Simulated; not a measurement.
# C8K8, a composed functional: a self-consistent calculation at fixed positions

Program: an electronic-structure code (development build), plane waves with its own PAW datasets. The cell matches entry 1521141 of the Crystallography Open Database, at 0.998 times its volume per atom.

## Input

Lengths are in Å, energies in eV and positions fractional. Keys for the starting density, mixing and convergence are left out.

```yaml
crystal:
  lattice:
    - [-3.78131458, 3.78131458, 7.25438882]
    - [3.78131458, -3.78131458, 7.25438882]
    - [3.78131458, 3.78131458, -7.25438882]
  atoms:
    - { symbol: C, position: [0.4307, 0.1807, 0.3614] }
    - { symbol: C, position: [0.1807, 0.3193, 0.75] }
    - { symbol: C, position: [0.3193, 0.0693, 0.1386] }
    - { symbol: C, position: [0.0693, 0.4307, 0.75] }
    - { symbol: C, position: [0.5693, 0.8193, 0.6386] }
    - { symbol: C, position: [0.8193, 0.6807, 0.25] }
    - { symbol: C, position: [0.6807, 0.9307, 0.8614] }
    - { symbol: C, position: [0.9307, 0.5693, 0.25] }
    - { symbol: K, position: [0.25, 0.4415, 0.1915] }
    - { symbol: K, position: [0.4415, 0.75, 0.1915] }
    - { symbol: K, position: [0.75, 0.0585, 0.3085] }
    - { symbol: K, position: [0.0585, 0.25, 0.3085] }
    - { symbol: K, position: [0.75, 0.5585, 0.8085] }
    - { symbol: K, position: [0.5585, 0.25, 0.8085] }
    - { symbol: K, position: [0.25, 0.9415, 0.6915] }
    - { symbol: K, position: [0.9415, 0.75, 0.6915] }
kpoints:
  mp_grid: { grid: [3, 3, 4], shift: [0.5, 0.5, 0.5] }
magnetization:
  spin_polarized: false
scf:
  occupations: { method: fermi_dirac }
  lower_state_search: "off"
hamiltonian:
  pseudopotentials: { kind: paw }
  xc:
    exchange: { pbe: { weight: 1.0, kappa: 0.583, mu: 0.2716 } }
    correlation: pbe
basis:
  ecutwfc: 420
```

## Result

- Free energy: -14382.5752 eV per cell, -898.9109 eV per atom (its zero depends on the PAW datasets)
- Energy extrapolated to zero smearing: -14382.5752 eV per cell
- Valence electrons: 104
- k-points at the start of the run: 12
- Spin: not polarised

Electrons near each atom are the smooth valence density's integral over a sphere (radii in Å: C 1.06, K 1.40). The spheres may overlap, only waves up to 11 Å⁻¹ are summed, and the values aren't ionic charges.

| Atom | Electrons |
|---|---|
| C 1 | 4.34 |
| C 2 | 4.34 |
| C 3 | 4.34 |
| C 4 | 4.34 |
| C 5 | 4.34 |
| C 6 | 4.34 |
| C 7 | 4.34 |
| C 8 | 4.34 |
| K 9 | 7.84 |
| K 10 | 7.84 |
| K 11 | 7.84 |
| K 12 | 7.84 |
| K 13 | 7.84 |
| K 14 | 7.84 |
| K 15 | 7.84 |
| K 16 | 7.84 |

Long-wave Fourier components of the smooth valence density, as its integral over the cell times exp(-iG·r), in electrons:

| h k l | d, Å | Re | Im |
|---|---|---|---|
| 1 1 -2 | 4.304 | 23.1 | 0.00 |
| 2 0 -1 | 4.304 | -23.1 | 0.00 |
| 0 2 -1 | 4.304 | 23.1 | 0.00 |
| 1 1 0 | 4.304 | -23.1 | 0.00 |
| 1 -1 -1 | 3.781 | -24.3 | 0.00 |
| 1 -1 1 | 3.781 | 24.3 | 0.00 |
| 2 2 -2 | 3.627 | 23.5 | 0.00 |
| 2 0 -2 | 3.353 | -5.76 | 0.00 |
| 0 2 0 | 3.353 | -5.76 | 0.00 |
| 0 2 -2 | 3.353 | -5.76 | 0.00 |
| 2 0 0 | 3.353 | -5.76 | 0.00 |
| 2 -1 0 | 3.294 | 11.0 | 0.00 |
| 2 -1 -1 | 3.294 | 11.0 | 0.00 |
| 0 1 1 | 3.294 | -11.0 | 0.00 |

This state isn't known to be the ground state.
